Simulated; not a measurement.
# YRbS2, a composed functional: a self-consistent calculation at fixed positions

Program: an electronic-structure code (development build), plane waves with its own PAW datasets. The cell matches entry 2105804 of the Crystallography Open Database, at 1.008 times its volume per atom.

## Input

Lengths are in Å, energies in eV and positions fractional. Keys for the starting density, mixing and convergence are left out.

```yaml
crystal:
  lattice:
    - [4.055545, 0.0, 0.0]
    - [-2.027772, 3.512212, 0.0]
    - [-2.027772, 1.170737, 7.629867]
  atoms:
    - { symbol: "Y", position: [0.5, 0.5, 0.5] }
    - { symbol: Rb, position: [0.0, 0.0, 0.0] }
    - { symbol: S, position: [0.2309, 0.7691, 0.6927] }
    - { symbol: S, position: [0.7691, 0.2309, 0.3073] }
kpoints:
  mp_grid: { grid: [3, 3, 2], shift: [0, 0, 0] }
magnetization:
  spin_polarized: false
scf:
  occupations: { method: fermi_dirac }
hamiltonian:
  pseudopotentials: { kind: paw }
  xc:
    exchange: pbe
    correlation: pbe
    exx: { coeff: 0.371, omega: 0.141 }
basis:
  ecutwfc: 420
```

## Result

The hybrid ran on the mesh above. Its free energy and density were then corrected to a 5×5×3 mesh, by adding the change that a PBE run showed between the two meshes.

- Free energy: -8937.5092 eV per cell, -2234.3773 eV per atom (its zero depends on the PAW datasets)
- Valence electrons: 32
- k-points at the start of the run: 8
- Spin: not polarised

Electrons near each atom are the smooth valence density's integral over a sphere (radii in Å: Y 1.40, Rb 1.40, S 1.32). The spheres may overlap, only waves up to 11 Å⁻¹ are summed, and the values aren't ionic charges.

| Atom | Electrons |
|---|---|
| Y 1 | 8.73 |
| Rb 2 | 7.48 |
| S 3 | 5.43 |
| S 4 | 5.43 |

Long-wave Fourier components of the smooth valence density, as its integral over the cell times exp(-iG·r), in electrons:

| h k l | d, Å | Re | Im |
|---|---|---|---|
| 0 0 1 | 7.630 | -5.56 | 0.00 |
| 0 0 2 | 3.815 | 6.17 | 0.00 |
| 0 1 0 | 3.472 | -0.21 | 0.00 |
| 1 -1 -1 | 3.472 | -0.21 | 0.00 |
| 1 0 0 | 3.472 | -0.21 | 0.00 |
| 0 1 1 | 3.358 | 4.30 | 0.00 |
| 1 -1 0 | 3.358 | 4.30 | 0.00 |
| 1 0 -1 | 3.358 | 4.30 | 0.00 |
| 0 1 -1 | 2.993 | 14.2 | 0.00 |
| 1 -1 -2 | 2.993 | 14.2 | 0.00 |
| 1 0 1 | 2.993 | 14.2 | 0.00 |
| 0 1 2 | 2.787 | 1.65 | 0.00 |
| 1 0 -2 | 2.787 | 1.65 | 0.00 |
| 1 -1 1 | 2.787 | 1.65 | 0.00 |

This state isn't known to be the ground state.
